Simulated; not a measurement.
# Br4Zn8N4, r2SCAN: a self-consistent calculation at fixed positions

Program: an electronic-structure code (development build), plane waves with its own PAW datasets. The cell is a known structure type with other elements put in, at an estimated volume, with no exact symmetry. It was generated, and needn't be a real material.

## Input

Lengths are in Å, energies in eV and positions fractional. Keys for the starting density, mixing and convergence are left out.

```yaml
crystal:
  lattice:
    - [6.1116197, 0.15677141, 0.1559694]
    - [0.19275251, 7.55755403, 0.14481322]
    - [0.15276036, 0.11535773, 5.83968688]
  atoms:
    - { symbol: Br, position: [0.417823, 0.378983, 0.376261] }
    - { symbol: Br, position: [0.57373, 0.620624, 0.875707] }
    - { symbol: Br, position: [0.077523, 0.878291, 0.873154] }
    - { symbol: Br, position: [0.919763, 0.115852, 0.374222] }
    - { symbol: Zn, position: [0.63384, 0.684545, 0.349849] }
    - { symbol: Zn, position: [0.374567, 0.31787, 0.845427] }
    - { symbol: Zn, position: [0.868607, 0.18174, 0.838947] }
    - { symbol: Zn, position: [0.135421, 0.822514, 0.348943] }
    - { symbol: Zn, position: [0.482338, 0.96818, 0.655755] }
    - { symbol: Zn, position: [0.523152, 0.033458, 0.155623] }
    - { symbol: Zn, position: [0.017473, 0.468846, 0.154426] }
    - { symbol: Zn, position: [0.977316, 0.532985, 0.660467] }
    - { symbol: "N", position: [0.429023, 0.875937, 0.373956] }
    - { symbol: "N", position: [0.566422, 0.12006, 0.870905] }
    - { symbol: "N", position: [0.06813, 0.375845, 0.875768] }
    - { symbol: "N", position: [0.928953, 0.623488, 0.371892] }
kpoints:
  mp_grid: { grid: [3, 3, 3], shift: [0.0, 0.5, 0.0] }
magnetization:
  spin_polarized: false
scf:
  occupations: { method: fermi_dirac, width: 0.0192 }
  lower_state_search: "off"
hamiltonian:
  pseudopotentials: { kind: paw }
  xc: r2scan
basis:
  ecutwfc: 500
```

## Result

- Free energy: -39323.4874 eV per cell, -2457.7180 eV per atom (its zero depends on the PAW datasets)
- Energy extrapolated to zero smearing: -39323.4874 eV per cell
- Valence electrons: 144
- k-points at the start of the run: 14
- Spin: not polarised

Electrons near each atom are the smooth valence density's integral over a sphere (radii in Å: Br 1.40, Zn 1.40, N 1.02). The spheres may overlap, only waves up to 11 Å⁻¹ are summed, and the values aren't ionic charges.

| Atom | Electrons |
|---|---|
| Br 1 | 6.13 |
| Br 2 | 6.14 |
| Br 3 | 6.16 |
| Br 4 | 6.17 |
| Zn 5 | 11.81 |
| Zn 6 | 11.77 |
| Zn 7 | 11.54 |
| Zn 8 | 11.63 |
| Zn 9 | 11.80 |
| Zn 10 | 12.09 |
| Zn 11 | 12.04 |
| Zn 12 | 12.05 |
| N 13 | 5.14 |
| N 14 | 5.15 |
| N 15 | 5.12 |
| N 16 | 5.11 |

Long-wave Fourier components of the smooth valence density, as its integral over the cell times exp(-iG·r), in electrons:

| h k l | d, Å | Re | Im |
|---|---|---|---|
| 0 1 0 | 7.546 | 0.62 | 0.18 |
| 1 0 0 | 6.100 | -0.41 | 0.69 |
| 0 0 1 | 5.831 | -0.48 | 0.79 |
| 1 1 0 | 4.863 | -26.6 | 0.14 |
| 0 1 1 | 4.699 | 21.9 | -24.7 |
| 1 -1 0 | 4.633 | -26.6 | -0.38 |
| 0 1 -1 | 4.534 | -23.4 | -23.9 |
| 1 0 1 | 4.325 | -0.25 | -0.17 |
| 1 0 -1 | 4.113 | 0.44 | 0.00 |
| 1 1 1 | 3.858 | -5.72 | 9.26 |
| 0 2 0 | 3.773 | 11.4 | 0.18 |
| 1 -1 1 | 3.655 | -5.60 | 7.86 |
| 1 1 -1 | 3.623 | 4.92 | 8.50 |
| 1 -1 -1 | 3.600 | 4.49 | 8.43 |

This state isn't known to be the ground state.
